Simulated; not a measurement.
# TmSb, r2SCAN0: a self-consistent calculation at fixed positions

Program: an electronic-structure code (development build), plane waves with its own PAW datasets. The cell matches entry 9008752 of the Crystallography Open Database, at 1.006 times its volume per atom.

## Input

Lengths are in Å, energies in eV and positions fractional. Keys for the starting density, mixing and convergence are left out.

```yaml
crystal:
  lattice:
    - [0.0, 3.04805309, 3.04805309]
    - [3.04805309, 0.0, 3.04805309]
    - [3.04805309, 3.04805309, 0.0]
  atoms:
    - { symbol: Tm, position: [0.0, 0.0, 0.0], spin: 2.0 }
    - { symbol: Sb, position: [0.5, 0.5, 0.5] }
kpoints:
  mp_grid: { grid: [5, 5, 5], shift: [0, 0, 0] }
magnetization:
  spin_polarized: true
scf:
  occupations: { method: methfessel_paxton, width: 0.0989 }
hamiltonian:
  pseudopotentials: { kind: paw }
  xc: r2scan0
basis:
  ecutwfc: 500
```

## Result

- Free energy: -19419.9453 eV per cell, -9709.9726 eV per atom (its zero depends on the PAW datasets)
- Energy extrapolated to zero smearing: -19419.9453 eV per cell
- Valence electrons: 38
- k-points at the start of the run: 10
- Spin: collinear
- Total spin moment of the cell: about 2.0 μB

Electrons near each atom are the smooth valence density's integral over a sphere (radii in Å: Tm 1.40, Sb 1.40). The spheres may overlap, only waves up to 11 Å⁻¹ are summed, and the values aren't ionic charges. The spin moments are the program's own, from other spheres that don't overlap.

| Atom | Electrons | Spin moment, μB |
|---|---|---|
| Tm 1 | 20.55 | 2.03 |
| Sb 2 | 13.37 | -0.02 |

Long-wave Fourier components of the smooth valence density, as its integral over the cell times exp(-iG·r), in electrons:

| h k l | d, Å | Re | Im |
|---|---|---|---|
| 0 0 1 | 3.520 | 6.73 | 0.00 |
| 0 1 0 | 3.520 | 6.73 | 0.00 |
| 1 0 0 | 3.520 | 6.73 | 0.00 |
| 1 1 1 | 3.520 | 6.73 | 0.00 |
| 0 1 1 | 3.048 | 24.7 | 0.00 |
| 1 0 1 | 3.048 | 24.7 | 0.00 |
| 1 1 0 | 3.048 | 24.7 | 0.00 |
| 0 1 -1 | 2.155 | 18.6 | 0.00 |
| 1 0 -1 | 2.155 | 18.6 | 0.00 |
| 1 1 2 | 2.155 | 18.6 | 0.00 |
| 1 2 1 | 2.155 | 18.6 | 0.00 |
| 1 -1 0 | 2.155 | 18.6 | 0.00 |
| 2 1 1 | 2.155 | 18.6 | 0.00 |
| 0 1 2 | 1.838 | 5.36 | 0.00 |

This state isn't known to be the ground state. A hybrid can settle in a wrong state on a partly filled d or f shell, so these values are doubtful.
